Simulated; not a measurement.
# Pr2Al2Sn2, PBE: a self-consistent calculation at fixed positions

Program: an electronic-structure code (development build), plane waves with its own PAW datasets. The cell is a known structure type with other elements put in, then strained and with its atoms displaced. It was generated, and needn't be a real material.

## Input

Lengths are in Å, energies in eV and positions fractional. Keys for the starting density, mixing and convergence are left out.

```yaml
crystal:
  lattice:
    - [0.022369, 4.310725, -0.019338]
    - [4.377663, 0.022369, -0.004493]
    - [2.207749, 2.199829, -7.604186]
  atoms:
    - { symbol: Pr, position: [0.506568, 0.608413, 0.842987], spin: -4.0 }
    - { symbol: Pr, position: [0.32739, 0.811531, 0.31331], spin: -4.0 }
    - { symbol: Al, position: [0.143939, 0.168931, 0.672746], spin: 0.6 }
    - { symbol: Al, position: [0.92259, 0.459318, 0.147247], spin: 0.6 }
    - { symbol: Sn, position: [0.02321, 0.023563, 0.024616], spin: 0.6 }
    - { symbol: Sn, position: [0.746354, 0.248397, 0.513293], spin: 0.6 }
kpoints:
  mp_grid: { grid: [4, 4, 3], shift: [0.5, 0.0, 0.5] }
magnetization:
  spin_polarized: true
scf:
  occupations: { method: fermi_dirac }
  lower_state_search: "off"
hamiltonian:
  pseudopotentials: { kind: paw }
  xc: pbe
basis:
  ecutwfc: 420
```

## Result

- Free energy: -26993.9347 eV per cell, -4498.9891 eV per atom (its zero depends on the PAW datasets)
- Valence electrons: 60
- Spin: collinear
- Total spin moment of the cell: about -4.6 μB

Electrons near each atom are the smooth valence density's integral over a sphere (radii in Å: Pr 1.40, Al 1.40, Sn 1.40). The spheres may overlap, only waves up to 11 Å⁻¹ are summed, and the values aren't ionic charges. The spin moments are the program's own, from other spheres that don't overlap.

| Atom | Electrons | Spin moment, μB |
|---|---|---|
| Pr 1 | 10.51 | -2.12 |
| Pr 2 | 10.49 | -2.13 |
| Al 3 | 2.32 | 0.00 |
| Al 4 | 2.48 | -0.01 |
| Sn 5 | 12.74 | 0.00 |
| Sn 6 | 12.55 | 0.01 |

Long-wave Fourier components of the smooth valence density, as its integral over the cell times exp(-iG·r), in electrons:

| h k l | d, Å | Re | Im |
|---|---|---|---|
| 0 0 1 | 7.592 | 2.06 | -1.68 |
| 0 1 1 | 4.208 | 8.28 | 0.96 |
| 0 1 0 | 4.204 | 6.38 | -0.60 |
| 1 0 1 | 4.156 | 1.03 | -13.0 |
| 1 0 0 | 4.137 | 0.04 | 1.51 |
| 0 0 2 | 3.796 | 9.93 | 5.49 |
| 0 1 2 | 3.314 | -1.81 | -20.4 |
| 0 1 -1 | 3.308 | 1.27 | 14.4 |
| 1 0 2 | 3.296 | 16.9 | 0.00 |
| 1 0 -1 | 3.267 | 12.1 | -3.40 |
| 1 1 1 | 3.087 | -0.73 | -3.26 |
| 1 -1 0 | 3.056 | -1.11 | 3.88 |
| 1 1 2 | 2.868 | 16.0 | 5.34 |
| 1 1 0 | 2.852 | 22.0 | -9.97 |

This state isn't known to be the ground state. An open f shell has many self-consistent states, and a run often ends in a higher one.
